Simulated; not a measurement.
# Rb2TeCl6, r2SCAN: a self-consistent calculation at fixed positions

Program: an electronic-structure code (development build), plane waves with its own PAW datasets. The cell is strained, with displaced atoms. It was generated, and needn't be a real material.

## Input

Lengths are in Å, energies in eV and positions fractional. Keys for the starting density, mixing and convergence are left out.

```yaml
crystal:
  lattice:
    - [-0.023589, 5.367928, 5.091148]
    - [4.965905, 0.156504, 4.911054]
    - [4.997509, 5.219438, 0.124901]
  atoms:
    - { symbol: Rb, position: [0.242828, 0.248011, 0.261689] }
    - { symbol: Rb, position: [0.75834, 0.716599, 0.751022] }
    - { symbol: Te, position: [0.000454, 0.006925, 0.009612] }
    - { symbol: Cl, position: [0.741392, 0.236525, 0.267721] }
    - { symbol: Cl, position: [0.24613, 0.790632, 0.229081] }
    - { symbol: Cl, position: [0.242678, 0.731642, 0.768937] }
    - { symbol: Cl, position: [0.753025, 0.251381, 0.760373] }
    - { symbol: Cl, position: [0.235557, 0.249897, 0.746375] }
    - { symbol: Cl, position: [0.7489, 0.77089, 0.265629] }
kpoints:
  mp_grid: { grid: [3, 3, 3], shift: [0.5, 0.5, 0.0] }
magnetization:
  spin_polarized: false
scf:
  occupations: { method: fermi_dirac }
  lower_state_search: "off"
hamiltonian:
  pseudopotentials: { kind: paw }
  xc: r2scan
basis:
  ecutwfc: 500
```

## Result

- Free energy: -20064.6938 eV per cell, -2229.4104 eV per atom (its zero depends on the PAW datasets)
- Energy extrapolated to zero smearing: -20064.6938 eV per cell
- Valence electrons: 76
- k-points at the start of the run: 14
- Spin: not polarised

Electrons near each atom are the smooth valence density's integral over a sphere (radii in Å: Rb 1.40, Te 1.40, Cl 1.28). The spheres may overlap, only waves up to 11 Å⁻¹ are summed, and the values aren't ionic charges.

| Atom | Electrons |
|---|---|
| Rb 1 | 7.44 |
| Rb 2 | 7.45 |
| Te 3 | 14.03 |
| Cl 4 | 6.25 |
| Cl 5 | 6.25 |
| Cl 6 | 6.21 |
| Cl 7 | 6.22 |
| Cl 8 | 6.29 |
| Cl 9 | 6.28 |

Long-wave Fourier components of the smooth valence density, as the integral over the cell of the density times exp(-iG·r), in electrons:

| h k l | d, Å | Re | Im |
|---|---|---|---|
| 1 0 0 | 5.959 | 14.7 | 0.02 |
| 1 1 1 | 5.919 | 16.3 | -1.31 |
| 0 0 1 | 5.733 | 13.2 | -0.63 |
| 0 1 0 | 5.684 | 13.8 | -0.96 |
| 1 0 1 | 5.208 | 10.8 | -1.24 |
| 0 1 1 | 4.993 | 10.5 | -4.27 |
| 1 1 0 | 4.932 | 10.5 | -1.54 |
| 2 1 1 | 3.694 | 12.2 | 1.14 |
| 1 1 2 | 3.608 | 11.5 | -0.98 |
| 1 -1 0 | 3.601 | 11.8 | -0.46 |
| 1 0 -1 | 3.529 | 11.8 | -1.47 |
| 1 2 1 | 3.489 | 11.3 | -1.87 |
| 0 1 -1 | 3.478 | 11.6 | 5.03 |
| 2 0 1 | 3.168 | 8.95 | -0.57 |

This state isn't known to be the ground state.
